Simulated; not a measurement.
# Sc8Pt12Si8, r2SCAN: a self-consistent calculation at fixed positions

Program: an electronic-structure code (development build), plane waves with its own PAW datasets. The cell is strained, with displaced atoms. It was generated, and needn't be a real material.

## Input

Lengths are in Å, energies in eV and positions fractional. Keys for the starting density, mixing and convergence are left out.

```yaml
crystal:
  lattice:
    - [6.277182, -0.007118, 0.001865]
    - [-0.009732, 8.552846, 0.013178]
    - [0.002369, 0.012244, 7.958722]
  atoms:
    - { symbol: Sc, position: [0.400414, 0.168439, 0.001248] }
    - { symbol: Sc, position: [0.387557, 0.167452, 0.50396] }
    - { symbol: Sc, position: [0.603681, 0.831956, 0.002822] }
    - { symbol: Sc, position: [0.600853, 0.837922, 0.495967] }
    - { symbol: Sc, position: [0.88764, 0.340181, 0.999569] }
    - { symbol: Sc, position: [0.891009, 0.323504, 0.49727] }
    - { symbol: Sc, position: [0.108195, 0.667418, 0.004414] }
    - { symbol: Sc, position: [0.112111, 0.67045, 0.50069] }
    - { symbol: Pt, position: [0.188918, 0.411199, 0.248149] }
    - { symbol: Pt, position: [0.205265, 0.416394, 0.755073] }
    - { symbol: Pt, position: [0.812027, 0.592872, 0.258609] }
    - { symbol: Pt, position: [0.802248, 0.592467, 0.752363] }
    - { symbol: Pt, position: [0.689176, 0.088671, 0.247931] }
    - { symbol: Pt, position: [0.694123, 0.096222, 0.75466] }
    - { symbol: Pt, position: [0.313279, 0.913298, 0.247635] }
    - { symbol: Pt, position: [0.308253, 0.906831, 0.750973] }
    - { symbol: Pt, position: [0.992027, 0.002499, 0.996672] }
    - { symbol: Pt, position: [0.999717, 0.998903, 0.500231] }
    - { symbol: Pt, position: [0.490124, 0.506283, 0.000603] }
    - { symbol: Pt, position: [0.508189, 0.49573, 0.500269] }
    - { symbol: Si, position: [0.08266, 0.144171, 0.246503] }
    - { symbol: Si, position: [0.061255, 0.153323, 0.752689] }
    - { symbol: Si, position: [0.927292, 0.852134, 0.247986] }
    - { symbol: Si, position: [0.921751, 0.851886, 0.754081] }
    - { symbol: Si, position: [0.581069, 0.353606, 0.24722] }
    - { symbol: Si, position: [0.571984, 0.353272, 0.753657] }
    - { symbol: Si, position: [0.428332, 0.658315, 0.251247] }
    - { symbol: Si, position: [0.43407, 0.647696, 0.760711] }
kpoints:
  mp_grid: { grid: [3, 2, 3], shift: [0.5, 0.0, 0.0] }
magnetization:
  spin_polarized: false
scf:
  occupations: { method: cold, width: 0.0172 }
  lower_state_search: "off"
hamiltonian:
  pseudopotentials: { kind: paw }
  xc: r2scan
basis:
  ecutwfc: 500
```

## Result

- Free energy: -172713.2437 eV per cell, -6168.3301 eV per atom (its zero depends on the PAW datasets)
- Energy extrapolated to zero smearing: -172713.2438 eV per cell
- Valence electrons: 336
- k-points at the start of the run: 10
- Spin: not polarised

Electrons near each atom are the smooth valence density's integral over a sphere (radii in Å: Sc 1.40, Pt 1.40, Si 1.40). The spheres may overlap, only waves up to 11 Å⁻¹ are summed, and the values aren't ionic charges.

| Atom | Electrons |
|---|---|
| Sc 1 | 9.67 |
| Sc 2 | 9.63 |
| Sc 3 | 9.71 |
| Sc 4 | 9.65 |
| Sc 5 | 9.65 |
| Sc 6 | 9.64 |
| Sc 7 | 9.67 |
| Sc 8 | 9.62 |
| Pt 9 | 17.27 |
| Pt 10 | 17.34 |
| Pt 11 | 17.33 |
| Pt 12 | 17.35 |
| Pt 13 | 17.32 |
| Pt 14 | 17.38 |
| Pt 15 | 17.39 |
| Pt 16 | 17.28 |
| Pt 17 | 17.51 |
| Pt 18 | 17.45 |
| Pt 19 | 17.55 |
| Pt 20 | 17.43 |
| Si 21 | 4.14 |
| Si 22 | 4.15 |
| Si 23 | 4.18 |
| Si 24 | 4.16 |
| Si 25 | 4.11 |
| Si 26 | 4.29 |
| Si 27 | 4.15 |
| Si 28 | 4.35 |

Long-wave Fourier components of the smooth valence density, as its integral over the cell times exp(-iG·r), in electrons:

| h k l | d, Å | Re | Im |
|---|---|---|---|
| 0 1 0 | 8.553 | 0.16 | 0.81 |
| 0 0 1 | 7.959 | 1.71 | -0.29 |
| 1 0 0 | 6.277 | -2.64 | 0.66 |
| 0 1 1 | 5.835 | -0.20 | -0.52 |
| 0 1 -1 | 5.817 | -1.02 | 1.30 |
| 1 -1 0 | 5.066 | 6.49 | 1.40 |
| 1 1 0 | 5.055 | 9.17 | 1.51 |
| 1 0 1 | 4.930 | -0.67 | -1.97 |
| 1 0 -1 | 4.927 | -0.88 | 0.27 |
| 0 2 0 | 4.276 | 64.3 | -1.50 |
| 1 -1 -1 | 4.276 | -1.26 | 1.43 |
| 1 1 1 | 4.271 | -1.27 | 6.68 |
| 1 -1 1 | 4.271 | -0.86 | 5.98 |
| 1 1 -1 | 4.263 | 0.65 | -1.86 |

This state isn't known to be the ground state.
